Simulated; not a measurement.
# N2CrNa, PBE: a self-consistent calculation at fixed positions

Program: an electronic-structure code (development build), plane waves with its own PAW datasets. The cell is a known structure type with other elements put in, then strained and with its atoms displaced. It was generated, and needn't be a real material.

## Input

Lengths are in Å, energies in eV and positions fractional. Keys for the starting density, mixing and convergence are left out.

```yaml
crystal:
  lattice:
    - [1.676115, 3.003378, 0.03479]
    - [-1.603048, 2.961192, 0.031313]
    - [-0.018477, -1.923661, 5.591275]
  atoms:
    - { symbol: "N", position: [0.254181, 0.255675, 0.776123] }
    - { symbol: "N", position: [0.724761, 0.762957, 0.214677] }
    - { symbol: Cr, position: [0.043178, 0.960953, 0.984897] }
    - { symbol: Na, position: [0.502456, 0.472363, 0.485935] }
kpoints:
  mp_grid: { grid: [6, 6, 3], shift: [0.5, 0.5, 0.5] }
magnetization:
  spin_polarized: false
scf:
  occupations: { method: fermi_dirac }
  lower_state_search: "off"
hamiltonian:
  pseudopotentials: { kind: paw }
  xc: pbe
basis:
  ecutwfc: 420
```

## Result

- Free energy: -5629.6793 eV per cell, -1407.4198 eV per atom (its zero depends on the PAW datasets)
- Energy extrapolated to zero smearing: -5629.5985 eV per cell
- Valence electrons: 33
- k-points at the start of the run: 54
- Spin: not polarised

Electrons near each atom are the smooth valence density's integral over a sphere (radii in Å: N 1.02, Cr 1.40, Na 1.40). The spheres may overlap, only waves up to 11 Å⁻¹ are summed, and the values aren't ionic charges.

| Atom | Electrons |
|---|---|
| N 1 | 4.52 |
| N 2 | 4.49 |
| Cr 3 | 12.96 |
| Na 4 | 8.40 |

Long-wave Fourier components of the smooth valence density, as its integral over the cell times exp(-iG·r), in electrons:

| h k l | d, Å | Re | Im |
|---|---|---|---|
| 0 0 1 | 5.612 | 5.79 | 0.48 |
| 1 1 -1 | 2.924 | 1.59 | -1.55 |
| 1 0 0 | 2.867 | 1.46 | -2.37 |
| 1 1 0 | 2.830 | 8.91 | 0.74 |
| 0 1 0 | 2.807 | 2.30 | 1.04 |
| 0 0 2 | 2.806 | 9.12 | 2.47 |
| 1 0 -1 | 2.734 | 8.31 | -4.04 |
| 0 1 -1 | 2.686 | 8.88 | 2.37 |
| 1 1 -2 | 2.407 | 18.7 | -2.03 |
| 1 0 1 | 2.404 | 18.7 | -0.47 |
| 0 1 1 | 2.366 | 18.1 | 3.94 |
| 1 1 1 | 2.257 | 0.54 | -0.97 |
| 1 0 -2 | 2.186 | -0.45 | -2.15 |
| 0 1 -2 | 2.162 | -0.30 | 0.65 |

This state isn't known to be the ground state.
